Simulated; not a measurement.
# SnNd8O6, a composed functional: a self-consistent calculation at fixed positions

Program: an electronic-structure code (development build), plane waves with its own PAW datasets. The cell is a known structure type with other elements put in, at an estimated volume. It was generated, and needn't be a real material.

## Input

Lengths are in Å, energies in eV and positions fractional. Keys for the starting density, mixing and convergence are left out.

```yaml
crystal:
  lattice:
    - [3.387348, 5.867055, 0.0]
    - [-3.387348, 5.867055, 0.0]
    - [0.0, -3.91137, 6.309741]
  atoms:
    - { symbol: Sn, position: [0.0, 0.0, 0.0] }
    - { symbol: Nd, position: [0.44, 0.11, 0.33] }
    - { symbol: Nd, position: [0.78, 0.44, 0.33] }
    - { symbol: Nd, position: [0.11, 0.78, 0.33] }
    - { symbol: Nd, position: [0.56, 0.89, 0.67] }
    - { symbol: Nd, position: [0.22, 0.56, 0.67] }
    - { symbol: Nd, position: [0.89, 0.22, 0.67] }
    - { symbol: Nd, position: [0.33, 0.33, 0.99] }
    - { symbol: Nd, position: [0.67, 0.67, 0.01] }
    - { symbol: O, position: [0.393, 0.773, 0.249] }
    - { symbol: O, position: [0.083, 0.393, 0.249] }
    - { symbol: O, position: [0.773, 0.083, 0.249] }
    - { symbol: O, position: [0.607, 0.227, 0.751] }
    - { symbol: O, position: [0.917, 0.607, 0.751] }
    - { symbol: O, position: [0.227, 0.917, 0.751] }
kpoints:
  mp_grid: { grid: [3, 3, 3], shift: [0.0, 0.0, 0.5] }
magnetization:
  spin_polarized: false
scf:
  occupations: { method: fermi_dirac }
  lower_state_search: "off"
hamiltonian:
  pseudopotentials: { kind: paw }
  xc:
    exchange: { pbe: { weight: 1.0, kappa: 0.981, mu: 0.1853 } }
    correlation: { pbe: { weight: 1.0, beta: 0.0495 } }
basis:
  ecutwfc: 420
```

## Result

- Free energy: -67845.7671 eV per cell, -4523.0511 eV per atom (its zero depends on the PAW datasets)
- Energy extrapolated to zero smearing: -67844.0949 eV per cell
- Valence electrons: 162
- k-points at the start of the run: 6
- Spin: not polarised

Electrons near each atom are the smooth valence density's integral over a sphere (radii in Å: Sn 1.40, Nd 1.40, O 0.95). The spheres may overlap, only waves up to 11 Å⁻¹ are summed, and the values aren't ionic charges.

| Atom | Electrons |
|---|---|
| Sn 1 | 12.38 |
| Nd 2 | 11.95 |
| Nd 3 | 11.95 |
| Nd 4 | 11.95 |
| Nd 5 | 11.95 |
| Nd 6 | 11.95 |
| Nd 7 | 11.95 |
| Nd 8 | 11.84 |
| Nd 9 | 11.84 |
| O 10 | 5.67 |
| O 11 | 5.67 |
| O 12 | 5.67 |
| O 13 | 5.67 |
| O 14 | 5.67 |
| O 15 | 5.67 |

Long-wave Fourier components of the smooth valence density, as its integral over the cell times exp(-iG·r), in electrons:

| h k l | d, Å | Re | Im |
|---|---|---|---|
| 0 0 1 | 6.310 | 1.93 | 0.00 |
| 1 1 -1 | 5.604 | 4.27 | 0.00 |
| 0 1 0 | 5.604 | 4.27 | 0.00 |
| 1 0 0 | 5.604 | 4.27 | 0.00 |
| 1 1 0 | 4.987 | 1.68 | 0.00 |
| 0 1 -1 | 4.987 | 1.68 | 0.00 |
| 1 0 -1 | 4.987 | 1.68 | 0.00 |
| 0 1 1 | 3.683 | 0.74 | 0.00 |
| 1 0 1 | 3.683 | 0.74 | 0.00 |
| 1 1 -2 | 3.683 | 0.74 | 0.00 |
| 1 2 -1 | 3.387 | -12.4 | 0.00 |
| 2 1 -1 | 3.387 | -12.4 | 0.00 |
| 1 -1 0 | 3.387 | -12.4 | 0.00 |
| 1 1 1 | 3.181 | -2.30 | 0.00 |

This state isn't known to be the ground state.
